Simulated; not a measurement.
# Rh3Ag3P3, a composed functional: a self-consistent calculation at fixed positions

Program: an electronic-structure code (development build), plane waves with its own PAW datasets. The cell is a known structure type with other elements put in, at an estimated volume. It was generated, and needn't be a real material.

## Input

Lengths are in Å, energies in eV and positions fractional. Keys for the starting density, mixing and convergence are left out.

```yaml
crystal:
  lattice:
    - [6.569783, 0.0, 0.0]
    - [-3.284892, 5.689603, 0.0]
    - [0.0, 0.0, 3.826199]
  atoms:
    - { symbol: Rh, position: [0.261, 0.0, 0.0] }
    - { symbol: Rh, position: [0.739, 0.739, 0.0] }
    - { symbol: Rh, position: [0.0, 0.261, 0.0] }
    - { symbol: Ag, position: [0.588, 0.0, 0.5] }
    - { symbol: Ag, position: [0.412, 0.412, 0.5] }
    - { symbol: Ag, position: [0.0, 0.588, 0.5] }
    - { symbol: P, position: [0.0, 0.0, 0.5] }
    - { symbol: P, position: [0.3333, 0.6667, 0.0] }
    - { symbol: P, position: [0.6667, 0.3333, 0.0] }
kpoints:
  mp_grid: { grid: [3, 3, 5], shift: [0.0, 0.0, 0.0] }
magnetization:
  spin_polarized: false
scf:
  occupations: { method: fermi_dirac }
  lower_state_search: "off"
hamiltonian:
  pseudopotentials: { kind: paw }
  xc:
    exchange: { pbe: { weight: 1.0, kappa: 0.648, mu: 0.1082 } }
    correlation: pbe
basis:
  ecutwfc: 420
```

## Result

- Free energy: -43654.8283 eV per cell, -4850.5365 eV per atom (its zero depends on the PAW datasets)
- Energy extrapolated to zero smearing: -43654.7324 eV per cell
- Valence electrons: 123
- k-points at the start of the run: 12
- Spin: not polarised

Electrons near each atom are the smooth valence density's integral over a sphere (radii in Å: Rh 1.40, Ag 1.40, P 1.39). The spheres may overlap, only waves up to 11 Å⁻¹ are summed, and the values aren't ionic charges.

| Atom | Electrons |
|---|---|
| Rh 1 | 16.25 |
| Rh 2 | 16.25 |
| Rh 3 | 16.25 |
| Ag 4 | 18.06 |
| Ag 5 | 18.06 |
| Ag 6 | 18.06 |
| P 7 | 4.60 |
| P 8 | 4.59 |
| P 9 | 4.59 |

Long-wave Fourier components of the smooth valence density, as its integral over the cell times exp(-iG·r), in electrons:

| h k l | d, Å | Re | Im |
|---|---|---|---|
| 0 1 0 | 5.690 | 0.96 | 0.00 |
| 1 0 0 | 5.690 | 0.96 | 0.00 |
| 1 -1 0 | 5.690 | 0.95 | 0.00 |
| 0 0 1 | 3.826 | -3.20 | 0.00 |
| 1 1 0 | 3.285 | -23.7 | 1.53 |
| 1 -2 0 | 3.285 | -23.7 | 1.53 |
| 2 -1 0 | 3.285 | -23.7 | -1.53 |
| 0 1 1 | 3.175 | 15.0 | 0.00 |
| 0 1 -1 | 3.175 | 15.0 | 0.00 |
| 1 0 1 | 3.175 | 15.0 | 0.00 |
| 1 0 -1 | 3.175 | 15.0 | 0.00 |
| 1 -1 1 | 3.175 | 15.0 | 0.00 |
| 1 -1 -1 | 3.175 | 15.0 | 0.00 |
| 0 2 0 | 2.845 | 12.9 | 0.00 |

This state isn't known to be the ground state.
